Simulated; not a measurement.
# TbGe2Co2, r2SCAN +U: a self-consistent calculation at fixed positions

Program: an electronic-structure code (development build), plane waves with its own PAW datasets. The cell is strained, with displaced atoms. It was generated, and needn't be a real material.

## Input

Lengths are in Å, energies in eV and positions fractional. Keys for the starting density, mixing and convergence are left out.

```yaml
crystal:
  lattice:
    - [-0.139722, 4.016598, -0.035855]
    - [4.028342, -0.139722, 0.025467]
    - [1.911978, 1.983957, -5.256369]
  atoms:
    - { symbol: Tb, position: [0.936078, 0.988234, 0.997154], spin: 6.0 }
    - { symbol: Ge, position: [0.382311, 0.386942, 0.211379] }
    - { symbol: Ge, position: [0.654827, 0.675984, 0.753648] }
    - { symbol: Co, position: [0.731392, 0.253086, 0.499348], spin: 3.0 }
    - { symbol: Co, position: [0.244691, 0.733578, 0.479278], spin: 3.0 }
kpoints:
  mp_grid: { grid: [5, 5, 4], shift: [0.5, 0.5, 0.0] }
magnetization:
  spin_polarized: true
scf:
  occupations: { method: fermi_dirac, width: 0.0129 }
hamiltonian:
  pseudopotentials: { kind: paw }
  xc: r2scan
  hubbard:
    projectors: all-electron-ortho-atomic
    sites: [{ species: Tb, l: f, u_eff: 6.07 }]
basis:
  ecutwfc: 500
```

## Result

- Free energy: -28827.0923 eV per cell, -5765.4185 eV per atom (its zero depends on the PAW datasets)
- Energy extrapolated to zero smearing: -28827.0918 eV per cell
- Valence electrons: 81
- k-points at the start of the run: 51
- Spin: collinear
- Total spin moment of the cell: about 9.3 μB

Electrons near each atom are the smooth valence density's integral over a sphere (radii in Å: Tb 1.40, Ge 1.40, Co 1.39). The spheres may overlap, only waves up to 11 Å⁻¹ are summed, and the values aren't ionic charges. The spin moments are the program's own, from other spheres that don't overlap.

| Atom | Electrons | Spin moment, μB |
|---|---|---|
| Tb 1 | 16.73 | 6.07 |
| Ge 2 | 13.36 | -0.03 |
| Ge 3 | 13.44 | -0.04 |
| Co 4 | 16.63 | 1.63 |
| Co 5 | 16.62 | 1.62 |

Eigenvalues of the Hubbard occupation matrices (spin up; spin down):

- Tb 1 4f: 1.00 1.00 1.00 1.00 1.00 1.00 1.00; 0.00 0.00 0.00 0.00 0.01 0.01 1.00

Long-wave Fourier components of the smooth valence density, as its integral over the cell times exp(-iG·r), in electrons:

| h k l | d, Å | Re | Im |
|---|---|---|---|
| 0 0 1 | 5.250 | -11.6 | -1.42 |
| 0 1 0 | 3.770 | -1.49 | 3.58 |
| 1 0 1 | 3.767 | -6.59 | 5.56 |
| 0 1 1 | 3.741 | -1.97 | 3.26 |
| 1 0 0 | 3.724 | -3.02 | 6.83 |
| 1 -1 0 | 2.943 | 5.00 | 4.42 |
| 1 1 1 | 2.745 | 2.83 | -2.89 |
| 1 0 2 | 2.659 | 19.1 | 5.57 |
| 0 1 -1 | 2.655 | 22.3 | -3.24 |
| 0 0 2 | 2.625 | 16.2 | -0.32 |
| 0 1 2 | 2.625 | 12.7 | 0.51 |
| 1 0 -1 | 2.615 | 23.4 | 1.14 |
| 1 -1 1 | 2.590 | 33.9 | 5.99 |
| 1 -1 -1 | 2.544 | 35.2 | 2.15 |

This state isn't known to be the ground state. An open f shell has many self-consistent states, and a run often ends in a higher one.
